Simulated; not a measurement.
# Zn2Fe4O8, PBE: a self-consistent calculation at fixed positions

Program: an electronic-structure code (development build), plane waves with its own PAW datasets. The cell is disordered. It was generated, and needn't be a real material.

## Input

Lengths are in Å, energies in eV and positions fractional. Keys for the starting density, mixing and convergence are left out.

```yaml
crystal:
  lattice:
    - [5.948033, 1.008355, -0.221426]
    - [-0.194017, 4.811528, -0.258443]
    - [0.444987, -0.124383, 5.167635]
  atoms:
    - { symbol: Zn, position: [0.323602, 0.285002, 0.799004] }
    - { symbol: Zn, position: [0.628283, 0.449115, 0.500477] }
    - { symbol: Fe, position: [0.862128, 0.704447, 0.831551] }
    - { symbol: Fe, position: [0.364388, 0.795648, 0.124061] }
    - { symbol: Fe, position: [0.011776, 0.544285, 0.280463] }
    - { symbol: Fe, position: [0.260156, 0.780917, 0.62871] }
    - { symbol: O, position: [0.665515, 0.471535, 0.089432] }
    - { symbol: O, position: [0.590267, 0.898499, 0.438258] }
    - { symbol: O, position: [0.723754, 0.098592, 0.076634] }
    - { symbol: O, position: [0.023011, 0.104509, 0.93269] }
    - { symbol: O, position: [0.780538, 0.147144, 0.743657] }
    - { symbol: O, position: [0.135554, 0.113874, 0.379578] }
    - { symbol: O, position: [0.847306, 0.063945, 0.381204] }
    - { symbol: O, position: [0.406571, 0.248843, 0.197581] }
kpoints:
  mp_grid: { grid: [3, 4, 4], shift: [0.0, 0.5, 0.5] }
magnetization:
  spin_polarized: false
scf:
  occupations: { method: fermi_dirac }
  lower_state_search: "off"
hamiltonian:
  pseudopotentials: { kind: paw }
  xc: pbe
basis:
  ecutwfc: 420
```

## Result

- Free energy: -29066.9038 eV per cell, -2076.2074 eV per atom (its zero depends on the PAW datasets)
- Energy extrapolated to zero smearing: -29066.5344 eV per cell
- Valence electrons: 136
- k-points at the start of the run: 24
- Spin: not polarised

Electrons near each atom are the smooth valence density's integral over a sphere (radii in Å: Zn 1.40, Fe 1.40, O 0.95). The spheres may overlap, only waves up to 11 Å⁻¹ are summed, and the values aren't ionic charges.

| Atom | Electrons |
|---|---|
| Zn 1 | 11.18 |
| Zn 2 | 11.46 |
| Fe 3 | 15.28 |
| Fe 4 | 15.27 |
| Fe 5 | 15.14 |
| Fe 6 | 15.46 |
| O 7 | 5.48 |
| O 8 | 5.42 |
| O 9 | 5.37 |
| O 10 | 5.39 |
| O 11 | 5.42 |
| O 12 | 5.40 |
| O 13 | 5.39 |
| O 14 | 5.41 |

Long-wave Fourier components of the smooth valence density, as the integral over the cell of the density times exp(-iG·r), in electrons:

| h k l | d, Å | Re | Im |
|---|---|---|---|
| 1 0 0 | 5.978 | 1.43 | -2.29 |
| 0 0 1 | 5.163 | 0.06 | -3.49 |
| 0 1 0 | 4.764 | -3.04 | 11.6 |
| 1 0 1 | 4.018 | 0.90 | 2.98 |
| 1 1 0 | 3.994 | 6.24 | -2.22 |
| 1 0 -1 | 3.805 | 1.53 | -0.98 |
| 0 1 -1 | 3.664 | 5.49 | -4.99 |
| 1 -1 0 | 3.505 | -10.1 | -10.5 |
| 0 1 1 | 3.358 | 0.33 | 3.26 |
| 1 1 -1 | 3.216 | 0.15 | -0.37 |
| 1 1 1 | 3.105 | -17.4 | 6.11 |
| 1 -1 1 | 3.039 | 13.2 | 17.9 |
| 2 0 0 | 2.989 | -13.2 | 15.4 |
| 1 -1 -1 | 2.778 | -2.84 | -16.0 |

This state isn't known to be the ground state. Spin polarisation was switched off, and a magnetic state may lie much lower.
